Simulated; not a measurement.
# Co3Si2Ho, r2SCAN: a self-consistent calculation at fixed positions

Program: an electronic-structure code (development build), plane waves with its own PAW datasets. The cell is a known structure type with other elements put in, then strained and with its atoms displaced. It was generated, and needn't be a real material.

## Input

Lengths are in Å, energies in eV and positions fractional. Keys for the starting density, mixing and convergence are left out.

```yaml
crystal:
  lattice:
    - [5.412722, -0.086584, 0.021335]
    - [-2.781346, 4.789519, -0.033986]
    - [0.012658, -0.015975, 3.170811]
  atoms:
    - { symbol: Co, position: [0.521499, 0.005562, 0.49273] }
    - { symbol: Co, position: [0.491446, 0.504847, 0.484999] }
    - { symbol: Co, position: [0.000608, 0.497932, 0.517782] }
    - { symbol: Si, position: [0.339789, 0.665969, 0.004358] }
    - { symbol: Si, position: [0.66724, 0.340981, 0.002336] }
    - { symbol: Ho, position: [0.979124, 0.991809, 0.026832] }
kpoints:
  mp_grid: { grid: [4, 4, 6], shift: [0.5, 0.0, 0.5] }
magnetization:
  spin_polarized: false
scf:
  occupations: { method: fermi_dirac, width: 0.0804 }
  lower_state_search: standard
hamiltonian:
  pseudopotentials: { kind: paw }
  xc: r2scan
basis:
  ecutwfc: 500
```

## Result

- Free energy: -28003.0529 eV per cell, -4667.1755 eV per atom (its zero depends on the PAW datasets)
- Energy extrapolated to zero smearing: -28002.8903 eV per cell
- Valence electrons: 80
- k-points at the start of the run: 48
- Spin: not polarised

Electrons near each atom are the smooth valence density's integral over a sphere (radii in Å: Co 1.39, Si 1.40, Ho 1.40). The spheres may overlap, only waves up to 11 Å⁻¹ are summed, and the values aren't ionic charges.

| Atom | Electrons |
|---|---|
| Co 1 | 17.25 |
| Co 2 | 17.36 |
| Co 3 | 17.34 |
| Si 4 | 4.27 |
| Si 5 | 4.15 |
| Ho 6 | 18.95 |

Long-wave Fourier components of the smooth valence density, as its integral over the cell times exp(-iG·r), in electrons:

| h k l | d, Å | Re | Im |
|---|---|---|---|
| 1 -1 0 | 4.766 | -0.13 | 4.41 |
| 0 1 0 | 4.744 | -0.42 | 0.68 |
| 1 0 0 | 4.637 | -0.34 | 3.45 |
| 0 0 1 | 3.171 | -22.5 | -2.80 |
| 1 -2 0 | 2.769 | 2.29 | -0.59 |
| 2 -1 0 | 2.705 | 1.49 | -1.62 |
| 1 1 0 | 2.693 | 1.93 | 4.38 |
| 1 -1 1 | 2.654 | 23.6 | -5.37 |
| 0 1 -1 | 2.648 | 23.0 | 3.66 |
| 1 -1 -1 | 2.626 | 22.8 | 2.54 |
| 0 1 1 | 2.624 | 23.1 | -1.94 |
| 1 0 1 | 2.620 | 23.1 | 1.65 |
| 1 0 -1 | 2.615 | 22.5 | -0.28 |
| 2 -2 0 | 2.383 | 43.2 | 1.10 |

This state isn't known to be the ground state.
